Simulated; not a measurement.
# Br8Pa2, PBE: a self-consistent calculation at fixed positions

Program: an electronic-structure code (development build), plane waves with its own PAW datasets. The cell is a known structure type with other elements put in, at an estimated volume. It was generated, and needn't be a real material.

## Input

Lengths are in Å, energies in eV and positions fractional. Keys for the starting density, mixing and convergence are left out.

```yaml
crystal:
  lattice:
    - [-4.393158, 4.393158, 3.923268]
    - [4.393158, -4.393158, 3.923268]
    - [4.393158, 4.393158, -3.923268]
  atoms:
    - { symbol: Br, position: [0.352, 0.795, 0.557] }
    - { symbol: Br, position: [0.795, 0.738, 0.443] }
    - { symbol: Br, position: [0.738, 0.795, 0.943] }
    - { symbol: Br, position: [0.795, 0.352, 0.057] }
    - { symbol: Br, position: [0.648, 0.205, 0.443] }
    - { symbol: Br, position: [0.205, 0.648, 0.943] }
    - { symbol: Br, position: [0.262, 0.205, 0.057] }
    - { symbol: Br, position: [0.205, 0.262, 0.557] }
    - { symbol: Pa, position: [0.125, 0.875, 0.25] }
    - { symbol: Pa, position: [0.875, 0.125, 0.75] }
kpoints:
  mp_grid: { grid: [3, 3, 3], shift: [0.5, 0.5, 0.5] }
magnetization:
  spin_polarized: false
scf:
  occupations: { method: gaussian, width: 0.0149 }
  lower_state_search: "off"
hamiltonian:
  pseudopotentials: { kind: paw }
  xc: pbe
basis:
  ecutwfc: 420
```

## Result

- Free energy: -49574.7988 eV per cell, -4957.4799 eV per atom (its zero depends on the PAW datasets)
- Energy extrapolated to zero smearing: -49574.7961 eV per cell
- Valence electrons: 82
- k-points at the start of the run: 6
- Spin: not polarised

Electrons near each atom are the smooth valence density's integral over a sphere (radii in Å: Br 1.40, Pa 1.40). The spheres may overlap, only waves up to 11 Å⁻¹ are summed, and the values aren't ionic charges.

| Atom | Electrons |
|---|---|
| Br 1 | 6.13 |
| Br 2 | 6.13 |
| Br 3 | 6.13 |
| Br 4 | 6.13 |
| Br 5 | 6.13 |
| Br 6 | 6.13 |
| Br 7 | 6.13 |
| Br 8 | 6.13 |
| Pa 9 | 9.67 |
| Pa 10 | 9.67 |

Long-wave Fourier components of the smooth valence density, as its integral over the cell times exp(-iG·r), in electrons:

| h k l | d, Å | Re | Im |
|---|---|---|---|
| 0 1 0 | 5.853 | 12.1 | 0.00 |
| 0 1 -1 | 5.853 | -12.1 | 0.00 |
| 1 0 0 | 5.853 | 12.1 | 0.00 |
| 1 0 -1 | 5.853 | 12.1 | 0.00 |
| 1 -1 1 | 4.393 | -19.6 | 0.00 |
| 1 -1 -1 | 4.393 | 19.6 | 0.00 |
| 1 -2 0 | 3.513 | -0.42 | 0.00 |
| 2 -1 -1 | 3.513 | 0.42 | 0.00 |
| 0 1 1 | 3.513 | 0.42 | 0.00 |
| 0 1 -2 | 3.513 | -0.42 | 0.00 |
| 1 0 1 | 3.513 | -0.42 | 0.00 |
| 1 0 -2 | 3.513 | -0.42 | 0.00 |
| 1 -2 1 | 3.513 | -0.42 | 0.00 |
| 2 -1 0 | 3.513 | -0.42 | 0.00 |

This state isn't known to be the ground state.
